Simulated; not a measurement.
# SCs, PBE: a self-consistent calculation at fixed positions

Program: an electronic-structure code (development build), plane waves with its own PAW datasets. The system is an isolated atom, molecule or cluster in a periodic box.

## Input

Lengths are in Å, energies in eV and positions fractional. Keys for the starting density, mixing and convergence are left out.

```yaml
crystal:
  lattice:
    - [11.763434, 0.0, 0.0]
    - [0.0, 12.05184, 0.0]
    - [0.0, 0.0, 9.028059]
  atoms:
    - { symbol: S, position: [0.354895, 0.599601, 0.344269] }
    - { symbol: Cs, position: [0.402979, 0.874714, 0.400115] }
kpoints:
  mp_grid: { grid: [1, 1, 1], shift: [0.0, 0.0, 0.0] }
magnetization:
  spin_polarized: false
scf:
  occupations: { method: fermi_dirac, width: 0.0594 }
  lower_state_search: "off"
hamiltonian:
  pseudopotentials: { kind: paw }
  xc: pbe
basis:
  ecutwfc: 420
```

## Result

- Free energy: -6571.6781 eV per cell, -3285.8390 eV per atom (its zero depends on the PAW datasets)
- Energy extrapolated to zero smearing: -6571.6022 eV per cell
- Valence electrons: 15
- k-points at the start of the run: 1
- Spin: not polarised

Electrons near each atom are the smooth valence density's integral over a sphere (radii in Å: S 1.32, Cs 1.40). The spheres may overlap, only waves up to 11 Å⁻¹ are summed, and the values aren't ionic charges.

| Atom | Electrons |
|---|---|
| S 1 | 4.95 |
| Cs 2 | 6.67 |

Long-wave Fourier components of the smooth valence density, as its integral over the cell times exp(-iG·r), in electrons:

| h k l | d, Å | Re | Im |
|---|---|---|---|
| 0 1 0 | 12.052 | 0.35 | 9.21 |
| 1 0 0 | 11.763 | -10.2 | -9.40 |
| 0 0 1 | 9.028 | -9.34 | -9.32 |
| 1 1 0 | 8.418 | 4.42 | -5.51 |
| 1 -1 0 | 8.418 | -6.98 | 7.17 |
| 0 1 1 | 7.226 | 4.22 | -4.94 |
| 0 1 -1 | 7.226 | -7.08 | -6.72 |
| 1 0 1 | 7.162 | 0.52 | 11.9 |
| 1 0 -1 | 7.162 | 12.5 | -0.50 |
| 1 1 1 | 6.157 | -4.47 | 0.83 |
| 1 1 -1 | 6.157 | 0.66 | 7.91 |
| 1 -1 1 | 6.157 | 10.2 | -0.22 |
| 1 -1 -1 | 6.157 | 0.07 | -7.51 |
| 0 2 0 | 6.026 | 1.54 | 1.40 |

This state isn't known to be the ground state.
